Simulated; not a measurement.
# Ga2H4ClF2, r2SCAN: a self-consistent calculation at fixed positions

Program: an electronic-structure code (development build), plane waves with its own PAW datasets. The cell is a crystal's, with a point defect. It was generated, and needn't be a real material.

## Input

Lengths are in Å, energies in eV and positions fractional. Keys for the starting density, mixing and convergence are left out.

```yaml
crystal:
  lattice:
    - [7.378036, 0.012988, -0.095794]
    - [0.00796, 4.581588, -0.048307]
    - [-1.777509, -0.058557, 4.978018]
  atoms:
    - { symbol: Ga, position: [0.203312, 0.866786, 0.372606] }
    - { symbol: Ga, position: [0.802246, 0.343083, 0.645815] }
    - { symbol: H, position: [0.135834, 0.609324, 0.283776] }
    - { symbol: H, position: [0.868002, 0.120855, 0.702749] }
    - { symbol: H, position: [0.266004, 0.942908, 0.568308] }
    - { symbol: H, position: [0.72531, 0.386509, 0.42232] }
    - { symbol: Cl, position: [0.627718, 0.49669, 0.840651] }
    - { symbol: F, position: [0.040962, 0.031057, 0.265492] }
    - { symbol: F, position: [0.989386, 0.518321, 0.737669] }
kpoints:
  mp_grid: { grid: [3, 4, 4], shift: [0.5, 0.0, 0.5] }
magnetization:
  spin_polarized: false
scf:
  occupations: { method: fermi_dirac }
  lower_state_search: "off"
hamiltonian:
  pseudopotentials: { kind: paw }
  xc: r2scan
basis:
  ecutwfc: 500
```

## Result

- Free energy: -10329.0001 eV per cell, -1147.6667 eV per atom (its zero depends on the PAW datasets)
- Energy extrapolated to zero smearing: -10328.9366 eV per cell
- Valence electrons: 51
- k-points at the start of the run: 24
- Spin: not polarised

Electrons near each atom are the smooth valence density's integral over a sphere (radii in Å: Ga 1.40, H 0.66, Cl 1.28, F 0.96). The spheres may overlap, only waves up to 11 Å⁻¹ are summed, and the values aren't ionic charges.

| Atom | Electrons |
|---|---|
| Ga 1 | 15.89 |
| Ga 2 | 15.25 |
| H 3 | 0.86 |
| H 4 | 1.02 |
| H 5 | 1.28 |
| H 6 | 0.99 |
| Cl 7 | 6.30 |
| F 8 | 7.23 |
| F 9 | 6.95 |

Long-wave Fourier components of the smooth valence density, as its integral over the cell times exp(-iG·r), in electrons:

| h k l | d, Å | Re | Im |
|---|---|---|---|
| 1 0 0 | 6.916 | 17.2 | 3.06 |
| 0 0 1 | 4.954 | -14.6 | 5.52 |
| 1 0 -1 | 4.920 | 13.9 | 5.80 |
| 0 1 0 | 4.581 | -4.04 | -1.92 |
| 1 -1 0 | 3.826 | -13.5 | -16.3 |
| 1 1 0 | 3.812 | 19.5 | -18.0 |
| 1 0 1 | 3.492 | -25.1 | 0.80 |
| 2 0 0 | 3.458 | -6.73 | -5.80 |
| 2 0 -1 | 3.457 | 21.2 | -2.26 |
| 0 1 -1 | 3.400 | -14.1 | 21.9 |
| 1 1 -1 | 3.384 | -12.7 | 16.8 |
| 0 1 1 | 3.327 | 6.55 | -21.3 |
| 1 -1 -1 | 3.322 | 12.5 | 18.7 |
| 1 -1 1 | 2.801 | 8.74 | -5.12 |

This state isn't known to be the ground state.
